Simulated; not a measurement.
# ZrS2, r2SCAN: a self-consistent calculation at fixed positions

Program: an electronic-structure code (development build), plane waves with its own PAW datasets. The cell is strained, with displaced atoms. It was generated, and needn't be a real material.

## Input

Lengths are in Å, energies in eV and positions fractional. Keys for the starting density, mixing and convergence are left out.

```yaml
crystal:
  lattice:
    - [1.81301, 3.134178, -0.009019]
    - [-1.795138, 3.123859, -0.011353]
    - [0.00376, -0.018955, 5.789441]
  atoms:
    - { symbol: Zr, position: [0.049499, 0.977964, 0.018043] }
    - { symbol: S, position: [0.352465, 0.272952, 0.246255] }
    - { symbol: S, position: [0.673536, 0.644245, 0.724285] }
kpoints:
  mp_grid: { grid: [6, 6, 3], shift: [0.5, 0.0, 0.0] }
magnetization:
  spin_polarized: false
scf:
  occupations: { method: fermi_dirac }
  lower_state_search: "off"
hamiltonian:
  pseudopotentials: { kind: paw }
  xc: r2scan
basis:
  ecutwfc: 500
```

## Result

- Free energy: -6011.4921 eV per cell, -2003.8307 eV per atom (its zero depends on the PAW datasets)
- Energy extrapolated to zero smearing: -6011.4917 eV per cell
- Valence electrons: 24
- k-points at the start of the run: 54
- Spin: not polarised

Electrons near each atom are the smooth valence density's integral over a sphere (radii in Å: Zr 1.40, S 1.32). The spheres may overlap, only waves up to 11 Å⁻¹ are summed, and the values aren't ionic charges.

| Atom | Electrons |
|---|---|
| Zr 1 | 10.07 |
| S 2 | 5.57 |
| S 3 | 5.30 |

Long-wave Fourier components of the smooth valence density, as its integral over the cell times exp(-iG·r), in electrons:

| h k l | d, Å | Re | Im |
|---|---|---|---|
| 0 0 1 | 5.789 | 8.75 | -1.05 |
| 1 0 0 | 3.134 | 2.78 | -1.67 |
| 1 1 0 | 3.129 | 2.81 | -1.65 |
| 0 1 0 | 3.118 | 3.89 | 0.23 |
| 0 0 2 | 2.895 | 0.64 | -2.20 |
| 1 1 -1 | 2.760 | 1.67 | -0.68 |
| 1 0 -1 | 2.758 | 9.05 | -1.74 |
| 1 0 1 | 2.753 | 1.07 | -2.24 |
| 0 1 -1 | 2.750 | 9.30 | 2.00 |
| 1 1 1 | 2.745 | 8.60 | -0.41 |
| 0 1 1 | 2.740 | 1.46 | -1.27 |
| 1 1 -2 | 2.132 | 4.89 | 0.13 |
| 1 0 -2 | 2.128 | 4.66 | -0.45 |
| 0 1 -2 | 2.126 | 4.13 | 1.46 |

This state isn't known to be the ground state.
